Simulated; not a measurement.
# Cd3CF3, PBEsol with spin-orbit coupling: a self-consistent calculation at fixed positions

Program: an electronic-structure code (development build), plane waves with its own PAW datasets. The cell is a known structure type with other elements put in, at an estimated volume. It was generated, and needn't be a real material.

## Input

Lengths are in Å, energies in eV and positions fractional. Keys for the starting density, mixing and convergence are left out.

```yaml
crystal:
  lattice:
    - [4.652948, 0.0, 0.0]
    - [0.0, 4.652948, 0.0]
    - [0.0, 0.0, 4.652948]
  atoms:
    - { symbol: Cd, position: [0.0, 0.5, 0.5] }
    - { symbol: Cd, position: [0.5, 0.0, 0.5] }
    - { symbol: Cd, position: [0.5, 0.5, 0.0] }
    - { symbol: C, position: [0.5, 0.5, 0.5] }
    - { symbol: F, position: [0.5, 0.0, 0.0] }
    - { symbol: F, position: [0.0, 0.5, 0.0] }
    - { symbol: F, position: [0.0, 0.0, 0.5] }
kpoints:
  mp_grid: { grid: [4, 4, 4], shift: [0.5, 0.5, 0.5] }
magnetization:
  noncollinear: true
  spin_orbit: true
scf:
  occupations: { method: fermi_dirac, width: 0.0485 }
hamiltonian:
  pseudopotentials: { kind: paw_fr }
  xc: pbesol
basis:
  ecutwfc: 420
```

## Result

- Free energy: -27205.6136 eV per cell, -3886.5162 eV per atom (its zero depends on the PAW datasets)
- Energy extrapolated to zero smearing: -27205.5949 eV per cell
- Valence electrons: 85
- k-points at the start of the run: 4
- Spin: spinor wavefunctions, with every site's spin moment under 0.01 μB

Electrons near each atom are the smooth valence density's integral over a sphere (radii in Å: Cd 1.40, C 1.06, F 0.96). The spheres may overlap, only waves up to 11 Å⁻¹ are summed, and the values aren't ionic charges.

| Atom | Electrons |
|---|---|
| Cd 1 | 18.74 |
| Cd 2 | 18.74 |
| Cd 3 | 18.74 |
| C 4 | 3.57 |
| F 5 | 6.67 |
| F 6 | 6.67 |
| F 7 | 6.67 |

Long-wave Fourier components of the smooth valence density, as its integral over the cell times exp(-iG·r), in electrons:

| h k l | d, Å | Re | Im |
|---|---|---|---|
| 0 0 1 | 4.653 | -13.5 | 0.00 |
| 0 1 0 | 4.653 | -13.5 | 0.00 |
| 1 0 0 | 4.653 | -13.5 | 0.00 |
| 0 1 1 | 3.290 | -17.2 | 0.00 |
| 0 1 -1 | 3.290 | -17.2 | 0.00 |
| 1 0 1 | 3.290 | -17.2 | 0.00 |
| 1 0 -1 | 3.290 | -17.2 | 0.00 |
| 1 1 0 | 3.290 | -17.2 | 0.00 |
| 1 -1 0 | 3.290 | -17.2 | 0.00 |
| 1 1 1 | 2.686 | 19.9 | 0.00 |
| 1 1 -1 | 2.686 | 19.9 | 0.00 |
| 1 -1 1 | 2.686 | 19.9 | 0.00 |
| 1 -1 -1 | 2.686 | 19.9 | 0.00 |
| 0 0 2 | 2.326 | 48.3 | 0.00 |

This state isn't known to be the ground state.
